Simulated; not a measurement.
# K2H8Al2, r2SCAN: a self-consistent calculation at fixed positions

Program: an electronic-structure code (development build), plane waves with its own PAW datasets. The cell is strained, with displaced atoms. It was generated, and needn't be a real material.

## Input

Lengths are in Å, energies in eV and positions fractional. Keys for the starting density, mixing and convergence are left out.

```yaml
crystal:
  lattice:
    - [-0.058341, 5.688838, -0.006114]
    - [5.50983, -0.058341, 0.030968]
    - [2.68972, 2.822361, -6.652606]
  atoms:
    - { symbol: K, position: [0.369691, 0.136862, 0.751628] }
    - { symbol: K, position: [0.646651, 0.876701, 0.246733] }
    - { symbol: H, position: [0.884565, 0.802769, 0.920407] }
    - { symbol: H, position: [0.315108, 0.206443, 0.405971] }
    - { symbol: H, position: [0.695323, 0.283932, 0.907651] }
    - { symbol: H, position: [0.760349, 0.384355, 0.422519] }
    - { symbol: H, position: [0.113418, 0.201366, 0.08075] }
    - { symbol: H, position: [0.706427, 0.81257, 0.594685] }
    - { symbol: H, position: [0.313461, 0.70604, 0.080706] }
    - { symbol: H, position: [0.214012, 0.604174, 0.580259] }
    - { symbol: Al, position: [0.867778, 0.616927, 0.755064] }
    - { symbol: Al, position: [0.110562, 0.369672, 0.252831] }
kpoints:
  mp_grid: { grid: [4, 4, 3], shift: [0.0, 0.0, 0.5] }
magnetization:
  spin_polarized: false
scf:
  occupations: { method: fermi_dirac }
  lower_state_search: "off"
hamiltonian:
  pseudopotentials: { kind: paw }
  xc: r2scan
basis:
  ecutwfc: 500
```

## Result

- Free energy: -4293.7855 eV per cell, -357.8155 eV per atom (its zero depends on the PAW datasets)
- Energy extrapolated to zero smearing: -4293.7855 eV per cell
- Valence electrons: 32
- k-points at the start of the run: 26
- Spin: not polarised

Electrons near each atom are the smooth valence density's integral over a sphere (radii in Å: K 1.40, H 0.66, Al 1.40). The spheres may overlap, only waves up to 11 Å⁻¹ are summed, and the values aren't ionic charges.

| Atom | Electrons |
|---|---|
| K 1 | 7.82 |
| K 2 | 7.81 |
| H 3 | 0.62 |
| H 4 | 0.60 |
| H 5 | 0.63 |
| H 6 | 0.60 |
| H 7 | 0.63 |
| H 8 | 0.62 |
| H 9 | 0.61 |
| H 10 | 0.60 |
| Al 11 | 1.81 |
| Al 12 | 1.75 |

Long-wave Fourier components of the smooth valence density, as the integral over the cell of the density times exp(-iG·r), in electrons:

| h k l | d, Å | Re | Im |
|---|---|---|---|
| 0 0 1 | 6.665 | 0.31 | 0.08 |
| 1 0 1 | 5.235 | 7.71 | -0.48 |
| 1 0 0 | 5.228 | -6.37 | 0.68 |
| 0 1 0 | 5.111 | 6.60 | -0.58 |
| 0 1 1 | 5.071 | 7.49 | -0.26 |
| 1 -1 0 | 3.999 | 1.56 | 0.02 |
| 1 1 1 | 3.917 | 0.38 | -0.33 |
| 1 0 2 | 3.505 | 4.63 | -0.60 |
| 1 0 -1 | 3.498 | -5.50 | 0.39 |
| 0 1 -1 | 3.477 | -5.06 | 0.49 |
| 1 -1 1 | 3.443 | 12.5 | 0.02 |
| 0 1 2 | 3.440 | -4.48 | 0.30 |
| 1 -1 -1 | 3.415 | -12.1 | 0.36 |
| 1 1 0 | 3.386 | -12.1 | 1.24 |

This state isn't known to be the ground state.
